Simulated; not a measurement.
# Co6Mo2, r2SCAN: a self-consistent calculation at fixed positions

Program: an electronic-structure code (development build), plane waves with its own PAW datasets. The cell is a known structure type with other elements put in, at an estimated volume. It was generated, and needn't be a real material.

## Input

Lengths are in Å, energies in eV and positions fractional. Keys for the starting density, mixing and convergence are left out.

```yaml
crystal:
  lattice:
    - [2.556106, 4.427305, 0.0]
    - [-2.556106, 4.427305, 0.0]
    - [0.0, 0.0, 4.085484]
  atoms:
    - { symbol: Co, position: [0.833, 0.833, 0.25] }
    - { symbol: Co, position: [0.167, 0.666, 0.75] }
    - { symbol: Co, position: [0.334, 0.833, 0.25] }
    - { symbol: Co, position: [0.167, 0.167, 0.75] }
    - { symbol: Co, position: [0.833, 0.334, 0.25] }
    - { symbol: Co, position: [0.666, 0.167, 0.75] }
    - { symbol: Mo, position: [0.3333, 0.3334, 0.25] }
    - { symbol: Mo, position: [0.6666, 0.6667, 0.75] }
kpoints:
  mp_grid: { grid: [4, 4, 5], shift: [0.0, 0.0, 0.5] }
magnetization:
  spin_polarized: false
scf:
  occupations: { method: gaussian, width: 0.018 }
  lower_state_search: "off"
hamiltonian:
  pseudopotentials: { kind: paw }
  xc: r2scan
basis:
  ecutwfc: 500
```

## Result

- Free energy: -40722.9791 eV per cell, -5090.3724 eV per atom (its zero depends on the PAW datasets)
- Energy extrapolated to zero smearing: -40722.9782 eV per cell
- Valence electrons: 130
- k-points at the start of the run: 21
- Spin: not polarised

Electrons near each atom are the smooth valence density's integral over a sphere (radii in Å: Co 1.39, Mo 1.40). The spheres may overlap, only waves up to 11 Å⁻¹ are summed, and the values aren't ionic charges.

| Atom | Electrons |
|---|---|
| Co 1 | 17.23 |
| Co 2 | 17.22 |
| Co 3 | 17.22 |
| Co 4 | 17.23 |
| Co 5 | 17.22 |
| Co 6 | 17.22 |
| Mo 7 | 13.02 |
| Mo 8 | 13.02 |

Long-wave Fourier components of the smooth valence density, as its integral over the cell times exp(-iG·r), in electrons:

| h k l | d, Å | Re | Im |
|---|---|---|---|
| 0 1 0 | 4.427 | 4.03 | 0.00 |
| 1 0 0 | 4.427 | 4.03 | 0.00 |
| 1 1 0 | 4.427 | 4.03 | 0.00 |
| 0 1 1 | 3.002 | 8.71 | 0.00 |
| 0 1 -1 | 3.002 | -8.71 | 0.00 |
| 1 0 1 | 3.002 | 8.71 | 0.00 |
| 1 0 -1 | 3.002 | -8.71 | 0.00 |
| 1 1 1 | 3.002 | -8.71 | 0.00 |
| 1 1 -1 | 3.002 | 8.71 | 0.00 |
| 1 -1 0 | 2.556 | -10.3 | 0.01 |
| 1 2 0 | 2.556 | -10.3 | 0.00 |
| 2 1 0 | 2.556 | -10.3 | 0.00 |
| 0 2 0 | 2.214 | -36.2 | 0.00 |
| 2 0 0 | 2.214 | -36.2 | 0.00 |

This state isn't known to be the ground state.
